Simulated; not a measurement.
# Pd2BrGa, PBE +U: a self-consistent calculation at fixed positions

Program: an electronic-structure code (development build), plane waves with its own PAW datasets. The cell is a known structure type with other elements put in, then strained and with its atoms displaced. It was generated, and needn't be a real material.

## Input

Lengths are in Å, energies in eV and positions fractional. Keys for the starting density, mixing and convergence are left out.

```yaml
crystal:
  lattice:
    - [0.001984, 3.272471, 3.274091]
    - [3.273327, 0.00093, 3.275144]
    - [3.271839, 3.272037, 0.002418]
  atoms:
    - { symbol: Pd, position: [0.252195, 0.219936, 0.249359] }
    - { symbol: Pd, position: [0.512667, 0.48393, 0.513384] }
    - { symbol: Br, position: [0.70975, 0.738307, 0.791599] }
    - { symbol: Ga, position: [0.969217, 0.981648, 0.015167] }
kpoints:
  mp_grid: { grid: [5, 5, 5], shift: [0.0, 0.0, 0.0] }
magnetization:
  spin_polarized: false
scf:
  occupations: { method: fermi_dirac }
  lower_state_search: "off"
hamiltonian:
  pseudopotentials: { kind: paw }
  xc: pbe
  hubbard:
    projectors: all-electron-ortho-atomic
    sites: [{ species: Pd, l: d, u_eff: 2.17 }]
basis:
  ecutwfc: 420
```

## Result

- Free energy: -20510.5328 eV per cell, -5127.6332 eV per atom (its zero depends on the PAW datasets)
- Energy extrapolated to zero smearing: -20510.5267 eV per cell
- Valence electrons: 56
- k-points at the start of the run: 63
- Spin: not polarised

Electrons near each atom are the smooth valence density's integral over a sphere (radii in Å: Pd 1.40, Br 1.40, Ga 1.40). The spheres may overlap, only waves up to 11 Å⁻¹ are summed, and the values aren't ionic charges.

| Atom | Electrons |
|---|---|
| Pd 1 | 17.26 |
| Pd 2 | 17.20 |
| Br 3 | 6.10 |
| Ga 4 | 11.81 |

Eigenvalues of the Hubbard occupation matrices (for one spin):

- Pd 1 4d: 0.93 0.94 0.94 0.99 0.99
- Pd 2 4d: 0.94 0.95 0.95 0.97 0.97

Long-wave Fourier components of the smooth valence density, as its integral over the cell times exp(-iG·r), in electrons:

| h k l | d, Å | Re | Im |
|---|---|---|---|
| 1 1 1 | 3.780 | -5.91 | 12.5 |
| 0 1 0 | 3.779 | -1.27 | -9.69 |
| 1 0 0 | 3.777 | -4.84 | -6.81 |
| 0 0 1 | 3.777 | -2.48 | -9.66 |
| 1 1 0 | 3.273 | 6.10 | -0.08 |
| 1 0 1 | 3.272 | 5.98 | -0.96 |
| 0 1 1 | 3.272 | 6.48 | -1.40 |
| 1 2 1 | 2.315 | 26.3 | 6.30 |
| 2 1 1 | 2.315 | 26.4 | 3.69 |
| 1 1 2 | 2.314 | 27.0 | 0.94 |
| 0 1 -1 | 2.314 | 26.7 | 5.42 |
| 1 -1 0 | 2.313 | 26.9 | -2.60 |
| 1 0 -1 | 2.313 | 26.8 | 2.77 |
| 2 2 1 | 1.975 | 0.90 | -2.43 |

This state isn't known to be the ground state.
